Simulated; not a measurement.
# SrYCuO2Br2, r2SCAN: a self-consistent calculation at fixed positions

Program: an electronic-structure code (development build), plane waves with its own PAW datasets. The cell is a crystal's, with a point defect. It was generated, and needn't be a real material.

## Input

Lengths are in Å, energies in eV and positions fractional. Keys for the starting density, mixing and convergence are left out.

```yaml
crystal:
  lattice:
    - [0.008905, 3.980242, 0.015451]
    - [3.959474, 0.008905, -0.002787]
    - [1.990173, 1.961403, -8.540318]
  atoms:
    - { symbol: Sr, position: [0.402375, 0.3639, 0.222542] }
    - { symbol: "Y", position: [0.546342, 0.635713, 0.781102] }
    - { symbol: Cu, position: [0.01182, 0.048676, 0.011656], spin: 1.0 }
    - { symbol: O, position: [0.505033, 0.983271, 0.993936] }
    - { symbol: O, position: [0.018955, 0.450297, 0.995895] }
    - { symbol: Br, position: [0.181384, 0.171488, 0.681073] }
    - { symbol: Br, position: [0.854569, 0.826256, 0.282276] }
kpoints:
  mp_grid: { grid: [5, 5, 2], shift: [0.0, 0.0, 0.5] }
magnetization:
  spin_polarized: true
scf:
  occupations: { method: methfessel_paxton, width: 0.0357 }
hamiltonian:
  pseudopotentials: { kind: paw }
  xc: r2scan
total_charge: 2
basis:
  ecutwfc: 500
```

## Result

- Free energy: -20792.8448 eV per cell, -2970.4064 eV per atom (its zero depends on the PAW datasets)
- Energy extrapolated to zero smearing: -20792.8449 eV per cell
- Valence electrons: 64
- k-points at the start of the run: 25
- Spin: collinear, with every site's spin moment under 0.01 μB

Electrons near each atom are the smooth valence density's integral over a sphere (radii in Å: Sr 1.40, Y 1.40, Cu 1.40, O 0.95, Br 1.40). The spheres may overlap, only waves up to 11 Å⁻¹ are summed, and the values aren't ionic charges.

| Atom | Electrons |
|---|---|
| Sr 1 | 8.04 |
| Y 2 | 8.53 |
| Cu 3 | 19.79 |
| O 4 | 5.54 |
| O 5 | 5.78 |
| Br 6 | 6.13 |
| Br 7 | 6.23 |

Long-wave Fourier components of the smooth valence density, as its integral over the cell times exp(-iG·r), in electrons:

| h k l | d, Å | Re | Im |
|---|---|---|---|
| 0 0 1 | 8.546 | 29.3 | -0.74 |
| 0 0 2 | 4.273 | 6.87 | -2.74 |
| 1 0 0 | 3.883 | 8.74 | -3.73 |
| 1 0 1 | 3.870 | 13.7 | -4.42 |
| 0 1 1 | 3.858 | 9.82 | -6.27 |
| 0 1 0 | 3.856 | 10.9 | -5.36 |
| 1 0 -1 | 3.275 | 11.1 | 2.13 |
| 0 1 2 | 3.254 | 11.3 | -9.32 |
| 1 0 2 | 3.251 | 15.7 | -3.82 |
| 0 1 -1 | 3.249 | 14.7 | -3.29 |
| 0 0 3 | 2.849 | 21.2 | -1.07 |
| 1 1 1 | 2.813 | 17.9 | -6.13 |
| 1 -1 0 | 2.801 | 18.5 | 6.54 |
| 1 1 0 | 2.676 | 4.51 | -6.05 |

This state isn't known to be the ground state.
